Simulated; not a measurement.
# CuCaF3, a composed functional: a self-consistent calculation at fixed positions

Program: an electronic-structure code (development build), plane waves with its own PAW datasets. The cell is a known structure type with other elements put in, at an estimated volume. It was generated, and needn't be a real material.

## Input

Lengths are in Å, energies in eV and positions fractional. Keys for the starting density, mixing and convergence are left out.

```yaml
crystal:
  lattice:
    - [3.90491727, 0.0, 0.0]
    - [0.0, 3.90491727, 0.0]
    - [0.0, 0.0, 3.90491727]
  atoms:
    - { symbol: Cu, position: [0.0, 0.0, 0.0], spin: 1.0 }
    - { symbol: Ca, position: [0.5, 0.5, 0.5], spin: 0.0 }
    - { symbol: F, position: [0.5, 0.0, 0.0], spin: 0.0 }
    - { symbol: F, position: [0.0, 0.5, 0.0], spin: 0.0 }
    - { symbol: F, position: [0.0, 0.0, 0.5], spin: 0.0 }
kpoints:
  mp_grid: { grid: [3, 3, 3], shift: [0, 0, 0] }
magnetization:
  spin_polarized: true
scf:
  occupations: { method: fermi_dirac }
hamiltonian:
  pseudopotentials: { kind: paw }
  xc:
    exchange: pbe
    correlation: pbe
    exx: { coeff: 0.465, omega: 0.196 }
basis:
  ecutwfc: 420
```

## Result

The hybrid ran on the mesh above. Its free energy and density were then corrected to a 5×5×5 mesh, by adding the change that a PBE run showed between the two meshes.

- Free energy: -10869.1433 eV per cell, -2173.8287 eV per atom (its zero depends on the PAW datasets)
- Valence electrons: 50
- k-points at the start of the run: 4
- Spin: collinear, with every site's spin moment under 0.01 μB

Electrons near each atom are the smooth valence density's integral over a sphere (radii in Å: Cu 1.40, Ca 1.40, F 0.96). The spheres may overlap, only waves up to 11 Å⁻¹ are summed, and the values aren't ionic charges.

| Atom | Electrons |
|---|---|
| Cu 1 | 19.70 |
| Ca 2 | 8.10 |
| F 3 | 6.83 |
| F 4 | 6.83 |
| F 5 | 6.83 |

Long-wave Fourier components of the smooth valence density, as its integral over the cell times exp(-iG·r), in electrons:

| h k l | d, Å | Re | Im |
|---|---|---|---|
| 0 0 1 | 3.905 | 15.8 | 0.00 |
| 0 1 0 | 3.905 | 15.8 | 0.00 |
| 1 0 0 | 3.905 | 15.8 | 0.00 |
| 0 1 1 | 2.761 | 14.1 | 0.00 |
| 0 1 -1 | 2.761 | 14.1 | 0.00 |
| 1 0 1 | 2.761 | 14.1 | 0.00 |
| 1 0 -1 | 2.761 | 14.1 | 0.00 |
| 1 1 0 | 2.761 | 14.1 | 0.00 |
| 1 -1 0 | 2.761 | 14.1 | 0.00 |
| 1 1 1 | 2.255 | -5.15 | 0.00 |
| 1 1 -1 | 2.255 | -5.15 | 0.00 |
| 1 -1 1 | 2.255 | -5.15 | 0.00 |
| 1 -1 -1 | 2.255 | -5.15 | 0.00 |
| 0 0 2 | 1.952 | 26.6 | 0.00 |

This state isn't known to be the ground state.
